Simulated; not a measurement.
# Pd2Cu2O2S2, LDA with spin-orbit coupling: a self-consistent calculation at fixed positions

Program: an electronic-structure code (development build), plane waves with its own PAW datasets. The cell is a known structure type with other elements put in, then strained and with its atoms displaced. It was generated, and needn't be a real material.

## Input

Lengths are in Å, energies in eV and positions fractional. Keys for the starting density, mixing and convergence are left out.

```yaml
crystal:
  lattice:
    - [3.489171, -0.001943, 0.00628]
    - [-0.001943, 3.503334, -0.001386]
    - [0.013504, -0.002979, 7.465116]
  atoms:
    - { symbol: Pd, position: [0.259392, 0.250427, 0.142679], spin: 1, spin_axis: [0.00181, -0.0004, 1.0] }
    - { symbol: Pd, position: [0.745228, 0.745906, 0.85702], spin: 1, spin_axis: [0.00181, -0.0004, 1.0] }
    - { symbol: Cu, position: [0.257406, 0.740314, 0.501459], spin: 1, spin_axis: [0.00181, -0.0004, 1.0] }
    - { symbol: Cu, position: [0.729012, 0.257038, 0.503303], spin: 1, spin_axis: [0.00181, -0.0004, 1.0] }
    - { symbol: O, position: [0.244382, 0.767676, 0.995736] }
    - { symbol: O, position: [0.738733, 0.239746, 0.990708] }
    - { symbol: S, position: [0.254274, 0.270732, 0.665363] }
    - { symbol: S, position: [0.766026, 0.731448, 0.332497] }
kpoints:
  mp_grid: { grid: [5, 5, 3], shift: [0.0, 0.5, 0.0] }
magnetization:
  noncollinear: true
  spin_orbit: true
scf:
  occupations: { method: fermi_dirac }
hamiltonian:
  pseudopotentials: { kind: paw_fr }
  xc: lda
basis:
  ecutwfc: 420
```

## Result

- Free energy: -29648.0837 eV per cell, -3706.0105 eV per atom (its zero depends on the PAW datasets)
- Energy extrapolated to zero smearing: -29647.9972 eV per cell
- Valence electrons: 98
- k-points at the start of the run: 75
- Spin: spinor wavefunctions, with every site's spin moment under 0.01 μB

Electrons near each atom are the smooth valence density's integral over a sphere (radii in Å: Pd 1.40, Cu 1.40, O 0.95, S 1.32). The spheres may overlap, only waves up to 11 Å⁻¹ are summed, and the values aren't ionic charges.

| Atom | Electrons |
|---|---|
| Pd 1 | 17.46 |
| Pd 2 | 17.61 |
| Cu 3 | 19.76 |
| Cu 4 | 19.76 |
| O 5 | 5.62 |
| O 6 | 5.62 |
| S 7 | 5.93 |
| S 8 | 5.80 |

Long-wave Fourier components of the smooth valence density, as its integral over the cell times exp(-iG·r), in electrons:

| h k l | d, Å | Re | Im |
|---|---|---|---|
| 0 0 1 | 7.465 | -9.24 | 1.00 |
| 0 0 2 | 3.732 | 31.9 | -0.21 |
| 0 1 0 | 3.503 | -1.98 | -0.05 |
| 1 0 0 | 3.489 | -3.83 | -0.14 |
| 0 1 -1 | 3.172 | 16.1 | 0.24 |
| 0 1 1 | 3.171 | -11.1 | -0.25 |
| 1 0 1 | 3.165 | -12.5 | 0.03 |
| 1 0 -1 | 3.157 | 15.9 | 0.22 |
| 0 1 -2 | 2.555 | 22.3 | 0.03 |
| 1 0 2 | 2.554 | -25.0 | 0.33 |
| 0 1 2 | 2.553 | -23.3 | -0.17 |
| 1 0 -2 | 2.544 | 20.2 | -0.76 |
| 0 0 3 | 2.488 | -33.0 | 2.16 |
| 1 -1 0 | 2.474 | -10.6 | -2.19 |

This state isn't known to be the ground state.
